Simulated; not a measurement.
# SnCoS4Cu2, a composed functional: a self-consistent calculation at fixed positions

Program: an electronic-structure code (development build), plane waves with its own PAW datasets. The cell matches entry 1533607 of the Crystallography Open Database, at 0.989 times its volume per atom.

## Input

Lengths are in Å, energies in eV and positions fractional. Keys for the starting density, mixing and convergence are left out.

```yaml
crystal:
  lattice:
    - [0.0, 5.375434, 0.0]
    - [5.375434, 0.0, 0.0]
    - [2.687717, 2.687717, -5.374338]
  atoms:
    - { symbol: Sn, position: [0.5, 0.5, 0.0] }
    - { symbol: Co, position: [0.0, 0.0, 0.0] }
    - { symbol: S, position: [0.3753, 0.3753, 0.7336] }
    - { symbol: S, position: [0.6247, 0.1089, 0.2664] }
    - { symbol: S, position: [0.8911, 0.8911, 0.7336] }
    - { symbol: S, position: [0.1089, 0.6247, 0.2664] }
    - { symbol: Cu, position: [0.75, 0.25, 0.5] }
    - { symbol: Cu, position: [0.25, 0.75, 0.5] }
kpoints:
  mp_grid: { grid: [2, 2, 2], shift: [0, 0, 0] }
magnetization:
  spin_polarized: false
scf:
  occupations: { method: fermi_dirac }
hamiltonian:
  pseudopotentials: { kind: paw }
  xc:
    exchange: hjs_pbesol
    correlation: pbesol
    exx: { coeff: 0.183, omega: 0.235 }
basis:
  ecutwfc: 420
```

## Result

The hybrid ran on the mesh above. Its free energy and density were then corrected to a 4×4×4 mesh, by adding the change that a PBEsol run showed between the two meshes.

- Free energy: -27814.6769 eV per cell, -3476.8346 eV per atom (its zero depends on the PAW datasets)
- Valence electrons: 93
- k-points at the start of the run: 4
- Spin: not polarised

Electrons near each atom are the smooth valence density's integral over a sphere (radii in Å: Sn 1.40, Co 1.39, S 1.32, Cu 1.40). The spheres may overlap, only waves up to 11 Å⁻¹ are summed, and the values aren't ionic charges.

| Atom | Electrons |
|---|---|
| Sn 1 | 12.40 |
| Co 2 | 16.60 |
| S 3 | 5.44 |
| S 4 | 5.44 |
| S 5 | 5.44 |
| S 6 | 5.44 |
| Cu 7 | 18.86 |
| Cu 8 | 18.86 |

Long-wave Fourier components of the smooth valence density, as its integral over the cell times exp(-iG·r), in electrons:

| h k l | d, Å | Re | Im |
|---|---|---|---|
| 0 0 1 | 5.374 | -9.89 | 0.00 |
| 0 1 0 | 4.808 | 4.65 | 0.00 |
| 0 1 1 | 4.808 | 4.65 | 0.00 |
| 1 0 0 | 4.808 | 4.65 | 0.00 |
| 1 0 1 | 4.808 | 4.65 | 0.00 |
| 1 1 1 | 3.801 | -8.45 | 0.00 |
| 1 -1 0 | 3.801 | -8.45 | 0.00 |
| 1 1 0 | 3.103 | 50.7 | 10.9 |
| 1 1 2 | 3.103 | 50.7 | -10.9 |
| 1 -1 1 | 3.103 | 50.7 | 10.9 |
| 1 -1 -1 | 3.103 | 50.7 | -10.9 |
| 0 1 2 | 2.981 | 4.13 | 0.00 |
| 0 1 -1 | 2.981 | 4.13 | 0.00 |
| 1 0 2 | 2.981 | 4.13 | 0.00 |

This state isn't known to be the ground state.
